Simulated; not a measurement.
# Ti2N2Br2, r2SCAN: a self-consistent calculation at fixed positions

Program: an electronic-structure code (development build), plane waves with its own PAW datasets. The cell is a slab in vacuum. It was generated, and needn't be a real material.

## Input

Lengths are in Å, energies in eV and positions fractional. Keys for the starting density, mixing and convergence are left out.

```yaml
crystal:
  lattice:
    - [3.955206, 0.0, 0.0]
    - [0.058008, 3.396945, 0.0]
    - [0.0, 0.0, 22.54445999]
  atoms:
    - { symbol: Ti, position: [0.935274, 0.521751, 0.52966849] }
    - { symbol: Ti, position: [0.450243, 0.037144, 0.4625464] }
    - { symbol: "N", position: [0.953971, 0.105526, 0.47632977] }
    - { symbol: "N", position: [0.47535, 0.509576, 0.5278282] }
    - { symbol: Br, position: [0.965951, 0.999313, 0.62296724] }
    - { symbol: Br, position: [0.484825, 0.506362, 0.37703276] }
kpoints:
  mp_grid: { grid: [5, 5, 1], shift: [0.5, 0.5, 0.0] }
magnetization:
  spin_polarized: true
scf:
  occupations: { method: fermi_dirac }
hamiltonian:
  pseudopotentials: { kind: paw }
  xc: r2scan
efield:
  axis: 3
  dipole_correction: true
basis:
  ecutwfc: 500
```

## Result

- Free energy: -11372.3696 eV per cell, -1895.3949 eV per atom (its zero depends on the PAW datasets)
- Energy extrapolated to zero smearing: -11372.3681 eV per cell
- Valence electrons: 48
- k-points at the start of the run: 13
- Spin: collinear, with every site's spin moment under 0.01 μB

Electrons near each atom are the smooth valence density's integral over a sphere (radii in Å: Ti 1.40, N 1.02, Br 1.40). The spheres may overlap, only waves up to 11 Å⁻¹ are summed, and the values aren't ionic charges.

| Atom | Electrons |
|---|---|
| Ti 1 | 11.69 |
| Ti 2 | 11.16 |
| N 3 | 5.03 |
| N 4 | 4.92 |
| Br 5 | 6.06 |
| Br 6 | 6.14 |

Long-wave Fourier components of the smooth valence density, as the integral over the cell of the density times exp(-iG·r), in electrons:

| h k l | d, Å | Re | Im |
|---|---|---|---|
| 0 0 1 | 22.544 | -42.8 | -0.41 |
| 0 0 2 | 11.272 | 30.4 | 0.73 |
| 0 0 3 | 7.515 | -17.4 | -0.90 |
| 0 0 4 | 5.636 | 9.53 | 0.89 |
| 0 0 5 | 4.509 | -7.73 | -0.72 |
| 1 0 0 | 3.955 | -0.46 | 1.81 |
| 1 0 1 | 3.895 | -1.50 | 5.96 |
| 1 0 -1 | 3.895 | 2.15 | -9.31 |
| 0 0 6 | 3.757 | 8.80 | 0.41 |
| 1 0 2 | 3.732 | 3.04 | -10.2 |
| 1 0 -2 | 3.732 | -2.96 | 12.9 |
| 1 0 3 | 3.500 | -3.85 | 9.49 |
| 1 0 -3 | 3.500 | 2.76 | -11.6 |
| 0 1 0 | 3.397 | -0.96 | -2.75 |

This state isn't known to be the ground state.
